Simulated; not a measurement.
# Si2Hf2La, r2SCAN: a self-consistent calculation at fixed positions

Program: an electronic-structure code (development build), plane waves with its own PAW datasets. The cell is a known structure type with other elements put in, then strained and with its atoms displaced. It was generated, and needn't be a real material.

## Input

Lengths are in Å, energies in eV and positions fractional. Keys for the starting density, mixing and convergence are left out.

```yaml
crystal:
  lattice:
    - [0.014758, 4.367969, 0.076087]
    - [4.386819, 0.014758, 0.038441]
    - [2.156725, 2.104149, -5.230538]
  atoms:
    - { symbol: Si, position: [0.331174, 0.343893, 0.273273] }
    - { symbol: Si, position: [0.674282, 0.655356, 0.719534] }
    - { symbol: Hf, position: [0.683571, 0.265811, 0.521114] }
    - { symbol: Hf, position: [0.239325, 0.792379, 0.517789] }
    - { symbol: La, position: [0.022729, 0.990859, 0.023744] }
kpoints:
  mp_grid: { grid: [5, 5, 4], shift: [0.5, 0.5, 0.0] }
magnetization:
  spin_polarized: false
scf:
  occupations: { method: cold, width: 0.0167 }
  lower_state_search: "off"
hamiltonian:
  pseudopotentials: { kind: paw }
  xc: r2scan
basis:
  ecutwfc: 500
```

## Result

- Free energy: -39008.8230 eV per cell, -7801.7646 eV per atom (its zero depends on the PAW datasets)
- Energy extrapolated to zero smearing: -39008.8229 eV per cell
- Valence electrons: 71
- k-points at the start of the run: 51
- Spin: not polarised

Electrons near each atom are the smooth valence density's integral over a sphere (radii in Å: Si 1.40, Hf 1.40, La 1.40). The spheres may overlap, only waves up to 11 Å⁻¹ are summed, and the values aren't ionic charges.

| Atom | Electrons |
|---|---|
| Si 1 | 3.88 |
| Si 2 | 3.99 |
| Hf 3 | 24.46 |
| Hf 4 | 24.55 |
| La 5 | 8.24 |

Long-wave Fourier components of the smooth valence density, as its integral over the cell times exp(-iG·r), in electrons:

| h k l | d, Å | Re | Im |
|---|---|---|---|
| 0 0 1 | 5.285 | -38.1 | 4.35 |
| 1 0 0 | 4.084 | -2.94 | -2.58 |
| 0 1 0 | 4.076 | 7.14 | -0.28 |
| 0 1 1 | 4.027 | 0.06 | 0.25 |
| 1 0 1 | 3.988 | 9.09 | -0.92 |
| 1 1 1 | 3.104 | -28.0 | 1.22 |
| 1 -1 0 | 3.085 | -25.7 | -15.5 |
| 1 0 -1 | 2.788 | 11.0 | 2.12 |
| 0 1 -1 | 2.770 | 1.92 | 0.92 |
| 0 1 2 | 2.724 | 6.57 | -1.53 |
| 1 1 0 | 2.720 | 33.7 | 1.57 |
| 1 0 2 | 2.698 | -0.78 | -1.38 |
| 1 -1 -1 | 2.678 | 30.0 | 16.5 |
| 1 -1 1 | 2.650 | 33.0 | 8.47 |

This state isn't known to be the ground state.
